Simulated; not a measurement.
# FeSc3C4, a composed functional: a self-consistent calculation at fixed positions

Program: an electronic-structure code (development build), plane waves with its own PAW datasets. The cell matches entry 4109720 of the Crystallography Open Database, at 1.026 times its volume per atom.

## Input

Lengths are in Å, energies in eV and positions fractional. Keys for the starting density, mixing and convergence are left out.

```yaml
crystal:
  lattice:
    - [-1.69878809, 2.20954901, 6.09943035]
    - [1.69878809, -2.20954901, 6.09943035]
    - [1.69878809, 2.20954901, -6.09943035]
  atoms:
    - { symbol: Fe, position: [0.0, 0.5, 0.5] }
    - { symbol: Sc, position: [0.5, 0.0, 0.5] }
    - { symbol: Sc, position: [0.81111, 0.81111, 0.0] }
    - { symbol: Sc, position: [0.18889, 0.18889, 0.0] }
    - { symbol: C, position: [0.4598, 0.6252, 0.8346] }
    - { symbol: C, position: [0.7906, 0.6252, 0.1654] }
    - { symbol: C, position: [0.5402, 0.3748, 0.1654] }
    - { symbol: C, position: [0.2094, 0.3748, 0.8346] }
kpoints:
  mp_grid: { grid: [4, 6, 7], shift: [0.0, 0.5, 0.0] }
magnetization:
  spin_polarized: false
scf:
  occupations: { method: fermi_dirac }
  lower_state_search: "off"
hamiltonian:
  pseudopotentials: { kind: paw }
  xc:
    exchange: { pbe: { weight: 1.0, kappa: 0.669, mu: 0.1996 } }
    correlation: pbesol
basis:
  ecutwfc: 420
```

## Result

- Free energy: -11878.7121 eV per cell, -1484.8390 eV per atom (its zero depends on the PAW datasets)
- Energy extrapolated to zero smearing: -11878.6495 eV per cell
- Valence electrons: 65
- k-points at the start of the run: 84
- Spin: not polarised

Electrons near each atom are the smooth valence density's integral over a sphere (radii in Å: Fe 1.40, Sc 1.40, C 1.06). The spheres may overlap, only waves up to 11 Å⁻¹ are summed, and the values aren't ionic charges.

| Atom | Electrons |
|---|---|
| Fe 1 | 16.14 |
| Sc 2 | 9.95 |
| Sc 3 | 9.83 |
| Sc 4 | 9.83 |
| C 5 | 4.08 |
| C 6 | 4.08 |
| C 7 | 4.08 |
| C 8 | 4.08 |

Long-wave Fourier components of the smooth valence density, as its integral over the cell times exp(-iG·r), in electrons:

| h k l | d, Å | Re | Im |
|---|---|---|---|
| 1 1 -1 | 6.099 | 10.5 | 0.00 |
| 0 1 -1 | 4.155 | 7.04 | 0.00 |
| 1 0 0 | 4.155 | 7.04 | 0.00 |
| 0 1 0 | 3.273 | -7.35 | 0.00 |
| 1 0 -1 | 3.273 | -7.35 | 0.00 |
| 2 2 -2 | 3.050 | 8.92 | 0.00 |
| 1 2 -2 | 2.992 | -3.18 | 0.00 |
| 2 1 -1 | 2.992 | -3.18 | 0.00 |
| 0 0 1 | 2.693 | -0.67 | 0.00 |
| 1 -1 0 | 2.693 | -0.67 | 0.00 |
| 1 2 -1 | 2.607 | -9.22 | 0.00 |
| 2 1 -2 | 2.607 | -9.22 | 0.00 |
| 0 2 -1 | 2.464 | -22.9 | 0.00 |
| 1 1 0 | 2.464 | -22.9 | 0.00 |

This state isn't known to be the ground state.
